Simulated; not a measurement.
# Si4Hg4, a composed functional: a self-consistent calculation at fixed positions

Program: an electronic-structure code (development build), plane waves with its own PAW datasets. The cell is a known structure type with other elements put in, at an estimated volume. It was generated, and needn't be a real material.

## Input

Lengths are in Å, energies in eV and positions fractional. Keys for the starting density, mixing and convergence are left out.

```yaml
crystal:
  lattice:
    - [7.273752, 0.0, 0.0]
    - [0.0, 3.982667, 0.0]
    - [0.0, 0.0, 5.514706]
  atoms:
    - { symbol: Si, position: [0.04, 0.25, 0.63] }
    - { symbol: Si, position: [0.46, 0.75, 0.13] }
    - { symbol: Si, position: [0.54, 0.25, 0.87] }
    - { symbol: Si, position: [0.96, 0.75, 0.37] }
    - { symbol: Hg, position: [0.178, 0.25, 0.124] }
    - { symbol: Hg, position: [0.322, 0.75, 0.624] }
    - { symbol: Hg, position: [0.678, 0.25, 0.376] }
    - { symbol: Hg, position: [0.822, 0.75, 0.876] }
kpoints:
  mp_grid: { grid: [2, 3, 2], shift: [0, 0, 0] }
magnetization:
  spin_polarized: false
scf:
  occupations: { method: fermi_dirac }
hamiltonian:
  pseudopotentials: { kind: paw }
  xc: { exchange: pbe, correlation: pbe, exx: { coeff: 0.074 } }
basis:
  ecutwfc: 420
```

## Result

The hybrid ran on the mesh above. Its free energy and density were then corrected to a 3×5×3 mesh, by adding the change that a PBE run showed between the two meshes.

- Free energy: -57794.0501 eV per cell, -7224.2563 eV per atom (its zero depends on the PAW datasets)
- Valence electrons: 96
- k-points at the start of the run: 8
- Spin: not polarised

Electrons near each atom are the smooth valence density's integral over a sphere (radii in Å: Si 1.40, Hg 1.40). The spheres may overlap, only waves up to 11 Å⁻¹ are summed, and the values aren't ionic charges.

| Atom | Electrons |
|---|---|
| Si 1 | 3.17 |
| Si 2 | 3.17 |
| Si 3 | 3.17 |
| Si 4 | 3.17 |
| Hg 5 | 18.62 |
| Hg 6 | 18.62 |
| Hg 7 | 18.62 |
| Hg 8 | 18.62 |

Long-wave Fourier components of the smooth valence density, as its integral over the cell times exp(-iG·r), in electrons:

| h k l | d, Å | Re | Im |
|---|---|---|---|
| 1 0 1 | 4.394 | 13.9 | 0.00 |
| 1 0 -1 | 4.394 | 13.9 | 0.00 |
| 2 0 0 | 3.637 | -29.8 | 0.00 |
| 0 1 1 | 3.229 | -33.6 | 0.00 |
| 0 1 -1 | 3.229 | 33.6 | 0.00 |
| 2 0 1 | 3.036 | -26.4 | 0.00 |
| 2 0 -1 | 3.036 | 26.4 | 0.00 |
| 1 1 1 | 2.951 | -30.9 | 0.00 |
| 1 1 -1 | 2.951 | -30.9 | 0.00 |
| 1 -1 1 | 2.951 | 30.9 | 0.00 |
| 1 -1 -1 | 2.951 | 30.9 | 0.00 |
| 0 0 2 | 2.757 | 0.45 | 0.00 |
| 2 1 0 | 2.686 | -36.8 | 0.00 |
| 2 -1 0 | 2.686 | 36.8 | 0.00 |

This state isn't known to be the ground state.
